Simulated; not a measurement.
# O2Bi2F2Ca2, PBE: a self-consistent calculation at fixed positions

Program: an electronic-structure code (development build), plane waves with its own PAW datasets. The cell is strained, with displaced atoms. It was generated, and needn't be a real material.

## Input

Lengths are in Å, energies in eV and positions fractional. Keys for the starting density, mixing and convergence are left out.

```yaml
crystal:
  lattice:
    - [2.70062, 2.705207, -0.002127]
    - [2.700572, -2.705158, 0.006398]
    - [-0.010828, 0.021615, -13.688554]
  atoms:
    - { symbol: O, position: [0.22225, 0.271695, 0.99746] }
    - { symbol: O, position: [0.7771, 0.703166, 0.006171] }
    - { symbol: Bi, position: [0.294282, 0.778283, 0.914247] }
    - { symbol: Bi, position: [0.715094, 0.307194, 0.101317] }
    - { symbol: F, position: [0.310829, 0.272556, 0.494064] }
    - { symbol: F, position: [0.749648, 0.72993, 0.510338] }
    - { symbol: Ca, position: [0.248782, 0.742763, 0.596901] }
    - { symbol: Ca, position: [0.774857, 0.228701, 0.386433] }
kpoints:
  mp_grid: { grid: [5, 5, 2], shift: [0.5, 0.5, 0.0] }
magnetization:
  spin_polarized: false
scf:
  occupations: { method: fermi_dirac, width: 0.1315 }
  lower_state_search: "off"
hamiltonian:
  pseudopotentials: { kind: paw }
  xc: pbe
basis:
  ecutwfc: 420
```

## Result

- Free energy: -31180.2146 eV per cell, -3897.5268 eV per atom (its zero depends on the PAW datasets)
- Energy extrapolated to zero smearing: -31180.1321 eV per cell
- Valence electrons: 76
- k-points at the start of the run: 26
- Spin: not polarised

Electrons near each atom are the smooth valence density's integral over a sphere (radii in Å: O 0.95, Bi 1.40, F 0.96, Ca 1.40). The spheres may overlap, only waves up to 11 Å⁻¹ are summed, and the values aren't ionic charges.

| Atom | Electrons |
|---|---|
| O 1 | 5.65 |
| O 2 | 5.71 |
| Bi 3 | 12.74 |
| Bi 4 | 12.81 |
| F 5 | 6.72 |
| F 6 | 6.73 |
| Ca 7 | 8.44 |
| Ca 8 | 8.33 |

Long-wave Fourier components of the smooth valence density, as its integral over the cell times exp(-iG·r), in electrons:

| h k l | d, Å | Re | Im |
|---|---|---|---|
| 0 0 1 | 13.688 | 6.91 | -1.91 |
| 0 0 2 | 6.844 | 38.6 | -1.19 |
| 0 0 3 | 4.563 | -0.46 | 1.69 |
| 1 0 0 | 3.822 | -4.25 | 0.50 |
| 0 1 0 | 3.822 | -4.91 | 0.41 |
| 0 1 -1 | 3.685 | 16.0 | -1.92 |
| 1 0 1 | 3.683 | 16.8 | -0.95 |
| 1 0 -1 | 3.681 | -18.2 | 0.36 |
| 0 1 1 | 3.678 | -20.2 | 2.31 |
| 0 0 4 | 3.422 | -1.65 | -0.90 |
| 0 1 -2 | 3.342 | -1.52 | -2.71 |
| 1 0 2 | 3.339 | 3.52 | -1.91 |
| 1 0 -2 | 3.336 | -7.66 | -2.71 |
| 0 1 2 | 3.333 | -5.79 | 8.05 |

This state isn't known to be the ground state.
